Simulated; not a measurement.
# Yb4Cd2Sb4, a composed functional: a self-consistent calculation at fixed positions

Program: an electronic-structure code (development build), plane waves with its own PAW datasets. The cell is strained, with displaced atoms. It was generated, and needn't be a real material.

## Input

Lengths are in Å, energies in eV and positions fractional. Keys for the starting density, mixing and convergence are left out.

```yaml
crystal:
  lattice:
    - [4.359281, 0.042006, -0.033235]
    - [2.10043, -8.736845, -0.041517]
    - [0.051654, -0.020522, -7.081926]
  atoms:
    - { symbol: Yb, position: [0.290415, 0.393429, 0.450376] }
    - { symbol: Yb, position: [0.718263, 0.561232, 0.924469] }
    - { symbol: Yb, position: [0.434817, 0.076165, 0.798079] }
    - { symbol: Yb, position: [0.519552, 0.940812, 0.273882] }
    - { symbol: Cd, position: [0.203961, 0.787292, 0.641257] }
    - { symbol: Cd, position: [0.852722, 0.180172, 0.091884] }
    - { symbol: Sb, position: [0.083951, 0.87164, 0.014588] }
    - { symbol: Sb, position: [0.884899, 0.150939, 0.499721] }
    - { symbol: Sb, position: [0.424981, 0.349349, 0.004286] }
    - { symbol: Sb, position: [0.669864, 0.650081, 0.477242] }
kpoints:
  mp_grid: { grid: [4, 2, 3], shift: [0.5, 0.5, 0.5] }
magnetization:
  spin_polarized: false
scf:
  occupations: { method: gaussian, width: 0.232 }
  lower_state_search: "off"
hamiltonian:
  pseudopotentials: { kind: paw }
  xc:
    exchange: { pbe: { weight: 1.0, kappa: 0.863, mu: 0.1322 } }
    correlation: lyp
basis:
  ecutwfc: 420
```

## Result

- Free energy: -96634.2459 eV per cell, -9663.4246 eV per atom (its zero depends on the PAW datasets)
- Energy extrapolated to zero smearing: -96634.1861 eV per cell
- Valence electrons: 196
- k-points at the start of the run: 12
- Spin: not polarised

Electrons near each atom are the smooth valence density's integral over a sphere (radii in Å: Yb 1.40, Cd 1.40, Sb 1.40). The spheres may overlap, only waves up to 11 Å⁻¹ are summed, and the values aren't ionic charges.

| Atom | Electrons |
|---|---|
| Yb 1 | 22.06 |
| Yb 2 | 22.14 |
| Yb 3 | 22.17 |
| Yb 4 | 22.17 |
| Cd 5 | 18.96 |
| Cd 6 | 19.22 |
| Sb 7 | 13.36 |
| Sb 8 | 13.31 |
| Sb 9 | 13.71 |
| Sb 10 | 13.40 |

Long-wave Fourier components of the smooth valence density, as its integral over the cell times exp(-iG·r), in electrons:

| h k l | d, Å | Re | Im |
|---|---|---|---|
| 0 1 0 | 8.757 | 16.4 | -7.78 |
| 0 0 1 | 7.081 | 5.72 | 3.24 |
| 0 1 1 | 5.522 | -4.68 | -15.5 |
| 0 1 -1 | 5.490 | 16.6 | -3.84 |
| 0 2 0 | 4.378 | 7.89 | -1.90 |
| 1 0 0 | 4.248 | -28.8 | -1.13 |
| 1 1 0 | 4.211 | 1.20 | -5.62 |
| 0 2 1 | 3.734 | 38.3 | -11.7 |
| 0 2 -1 | 3.714 | -13.9 | -5.44 |
| 1 0 1 | 3.664 | 14.6 | 23.8 |
| 1 1 1 | 3.645 | 14.4 | -5.02 |
| 1 0 -1 | 3.622 | -13.4 | 23.3 |
| 1 1 -1 | 3.594 | 5.25 | -13.3 |
| 0 0 2 | 3.541 | 36.2 | 13.0 |

This state isn't known to be the ground state.
